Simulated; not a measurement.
# Cm2O4, PBE +U: a self-consistent calculation at fixed positions

Program: an electronic-structure code (development build), plane waves with its own PAW datasets. The cell is a known structure type with other elements put in, at an estimated volume. It was generated, and needn't be a real material.

## Input

Lengths are in Å, energies in eV and positions fractional. Keys for the starting density, mixing and convergence are left out.

```yaml
crystal:
  lattice:
    - [2.68866105, 2.68866105, 0.0]
    - [-2.68866105, 2.68866105, 0.0]
    - [0.0, 0.0, 5.3773221]
  atoms:
    - { symbol: Cm, position: [0.0, 0.0, 0.0], spin: 6.0 }
    - { symbol: Cm, position: [0.5, 0.5, 0.5], spin: -6.0 }
    - { symbol: O, position: [0.5, 0.0, 0.25] }
    - { symbol: O, position: [0.0, 0.5, 0.75] }
    - { symbol: O, position: [0.5, 0.0, 0.75] }
    - { symbol: O, position: [0.0, 0.5, 0.25] }
kpoints:
  mp_grid: { grid: [5, 5, 4], shift: [0.0, 0.0, 0.0] }
magnetization:
  spin_polarized: true
scf:
  occupations: { method: fermi_dirac }
hamiltonian:
  pseudopotentials: { kind: paw }
  xc: pbe
  hubbard:
    projectors: all-electron-ortho-atomic
    sites: [{ species: Cm, l: f, u_eff: 2.91 }]
basis:
  ecutwfc: 420
```

## Result

- Free energy: -34663.4749 eV per cell, -5777.2458 eV per atom (its zero depends on the PAW datasets)
- Energy extrapolated to zero smearing: -34663.4176 eV per cell
- Valence electrons: 60
- k-points at the start of the run: 18
- Spin: collinear
- Total spin moment of the cell: about -12.0 μB

Electrons near each atom are the smooth valence density's integral over a sphere (radii in Å: Cm 1.40, O 0.95). The spheres may overlap, only waves up to 11 Å⁻¹ are summed, and the values aren't ionic charges. The spin moments are the program's own, from other spheres that don't overlap.

| Atom | Electrons | Spin moment, μB |
|---|---|---|
| Cm 1 | 15.50 | -6.02 |
| Cm 2 | 15.50 | -6.02 |
| O 3 | 5.69 | 0.26 |
| O 4 | 5.69 | 0.26 |
| O 5 | 5.69 | 0.26 |
| O 6 | 5.69 | 0.26 |

Long-wave Fourier components of the smooth valence density, as its integral over the cell times exp(-iG·r), in electrons:

| h k l | d, Å | Re | Im |
|---|---|---|---|
| 0 1 1 | 3.105 | 19.8 | 0.00 |
| 0 1 -1 | 3.105 | 19.8 | 0.00 |
| 1 0 1 | 3.105 | 19.8 | 0.00 |
| 1 0 -1 | 3.105 | 19.8 | 0.00 |
| 0 0 2 | 2.689 | 0.18 | 0.00 |
| 1 1 0 | 2.689 | 0.17 | 0.00 |
| 1 -1 0 | 2.689 | 0.17 | 0.00 |
| 0 2 0 | 1.901 | 21.0 | 0.00 |
| 1 1 2 | 1.901 | 21.0 | 0.00 |
| 1 1 -2 | 1.901 | 21.0 | 0.00 |
| 1 -1 2 | 1.901 | 21.0 | 0.00 |
| 1 -1 -2 | 1.901 | 21.0 | 0.00 |
| 2 0 0 | 1.901 | 21.0 | 0.00 |
| 0 1 3 | 1.621 | 6.73 | 0.00 |

This state isn't known to be the ground state. An open f shell has many self-consistent states, and a run often ends in a higher one.
